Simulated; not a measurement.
# Cl8Nb2, PBE: a self-consistent calculation at fixed positions

Program: an electronic-structure code (development build), plane waves with its own PAW datasets. The cell matches entry 4343693 of the Crystallography Open Database, at 0.982 times its volume per atom.

## Input

Lengths are in Å, energies in eV and positions fractional. Keys for the starting density, mixing and convergence are left out.

```yaml
crystal:
  lattice:
    - [0.0, 6.782227, 0.0]
    - [3.898274, -3.391113, 4.397086]
    - [4.193082, 3.391113, -4.397086]
  atoms:
    - { symbol: Cl, position: [0.66734, 0.19182, 0.85714] }
    - { symbol: Cl, position: [0.33266, 0.80818, 0.14286] }
    - { symbol: Cl, position: [0.26673, 0.7441, 0.69806] }
    - { symbol: Cl, position: [0.22069, 0.2559, 0.30194] }
    - { symbol: Cl, position: [0.73327, 0.2559, 0.30194] }
    - { symbol: Cl, position: [0.77931, 0.7441, 0.69806] }
    - { symbol: Cl, position: [0.2132, 0.24133, 0.81493] }
    - { symbol: Cl, position: [0.7868, 0.75867, 0.18507] }
    - { symbol: Nb, position: [0.22198, 0.0, 0.0] }
    - { symbol: Nb, position: [0.77802, 0.0, 0.0] }
kpoints:
  mp_grid: { grid: [4, 3, 3], shift: [0.0, 0.0, 0.0] }
magnetization:
  spin_polarized: false
scf:
  occupations: { method: fermi_dirac }
  lower_state_search: "off"
hamiltonian:
  pseudopotentials: { kind: paw }
  xc: pbe
basis:
  ecutwfc: 420
```

## Result

- Free energy: -17752.8417 eV per cell, -1775.2842 eV per atom (its zero depends on the PAW datasets)
- Energy extrapolated to zero smearing: -17752.8370 eV per cell
- Valence electrons: 82
- k-points at the start of the run: 19
- Spin: not polarised

Electrons near each atom are the smooth valence density's integral over a sphere (radii in Å: Cl 1.28, Nb 1.40). The spheres may overlap, only waves up to 11 Å⁻¹ are summed, and the values aren't ionic charges.

| Atom | Electrons |
|---|---|
| Cl 1 | 6.35 |
| Cl 2 | 6.35 |
| Cl 3 | 6.26 |
| Cl 4 | 6.26 |
| Cl 5 | 6.26 |
| Cl 6 | 6.26 |
| Cl 7 | 6.30 |
| Cl 8 | 6.30 |
| Nb 9 | 11.59 |
| Nb 10 | 11.59 |

Long-wave Fourier components of the smooth valence density, as its integral over the cell times exp(-iG·r), in electrons:

| h k l | d, Å | Re | Im |
|---|---|---|---|
| 0 0 1 | 6.055 | 25.7 | 0.00 |
| 0 1 0 | 5.856 | 25.0 | 0.00 |
| 1 0 0 | 5.371 | 1.47 | 0.00 |
| 1 -1 1 | 5.371 | 1.47 | 0.00 |
| 1 -1 0 | 5.197 | 3.26 | 0.00 |
| 1 0 1 | 5.197 | 3.26 | 0.00 |
| 0 1 -1 | 4.397 | 23.7 | 0.00 |
| 0 1 1 | 4.043 | 17.2 | 0.00 |
| 1 0 -1 | 3.393 | -1.09 | 0.00 |
| 1 -1 2 | 3.393 | -1.09 | 0.00 |
| 2 -1 1 | 3.391 | -13.9 | 0.00 |
| 1 -2 1 | 3.322 | 0.12 | 0.00 |
| 1 1 0 | 3.322 | 0.12 | 0.00 |
| 1 -1 -1 | 3.263 | 0.62 | 0.00 |

This state isn't known to be the ground state.
